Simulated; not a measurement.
# TaPd, a composed functional: a self-consistent calculation at fixed positions

Program: an electronic-structure code (development build), plane waves with its own PAW datasets. The system is an isolated atom, molecule or cluster in a periodic box.

## Input

Lengths are in Å, energies in eV and positions fractional. Keys for the starting density, mixing and convergence are left out.

```yaml
crystal:
  lattice:
    - [10.937724, 0.0, 0.0]
    - [0.0, 12.459607, 0.0]
    - [0.0, 0.0, 14.839649]
  atoms:
    - { symbol: Ta, position: [0.516867463, 0.432377865, 0.630436036], spin: 3.0 }
    - { symbol: Pd, position: [0.483132537, 0.567622135, 0.369563964], spin: -2.0 }
kpoints:
  mp_grid: { grid: [1, 1, 1], shift: [0.0, 0.0, 0.0] }
magnetization:
  spin_polarized: true
scf:
  occupations: { method: gaussian, width: 0.0567 }
hamiltonian:
  pseudopotentials: { kind: paw }
  xc: { exchange: r2scan, correlation: pbe }
basis:
  ecutwfc: 500
```

## Result

- Free energy: -16915.1425 eV per cell, -8457.5713 eV per atom (its zero depends on the PAW datasets)
- Energy extrapolated to zero smearing: -16915.1425 eV per cell
- Valence electrons: 31
- k-points at the start of the run: 1
- Spin: collinear
- Total spin moment of the cell: about 3.0 μB

Electrons near each atom are the smooth valence density's integral over a sphere (radii in Å: Ta 1.40, Pd 1.40). The spheres may overlap, only waves up to 11 Å⁻¹ are summed, and the values aren't ionic charges. The spin moments are the program's own, from other spheres that don't overlap.

| Atom | Electrons | Spin moment, μB |
|---|---|---|
| Ta 1 | 10.74 | 2.91 |
| Pd 2 | 17.03 | -0.08 |

Long-wave Fourier components of the smooth valence density, as its integral over the cell times exp(-iG·r), in electrons:

| h k l | d, Å | Re | Im |
|---|---|---|---|
| 0 0 1 | 14.840 | -20.6 | -3.77 |
| 0 1 0 | 12.460 | -27.2 | 2.14 |
| 1 0 0 | 10.938 | -29.4 | -0.55 |
| 0 1 1 | 9.542 | 26.9 | 2.03 |
| 0 1 -1 | 9.542 | 9.40 | -5.03 |
| 1 0 1 | 8.805 | 17.4 | 4.26 |
| 1 0 -1 | 8.805 | 21.8 | -3.48 |
| 1 1 0 | 8.220 | 27.1 | -1.68 |
| 1 -1 0 | 8.220 | 24.6 | 2.71 |
| 0 0 2 | 7.420 | -1.82 | 5.42 |
| 1 1 1 | 7.190 | -24.4 | -2.60 |
| 1 1 -1 | 7.190 | -11.7 | 4.93 |
| 1 -1 1 | 7.190 | -6.15 | -5.30 |
| 1 -1 -1 | 7.190 | -26.7 | 1.54 |

This state isn't known to be the ground state.
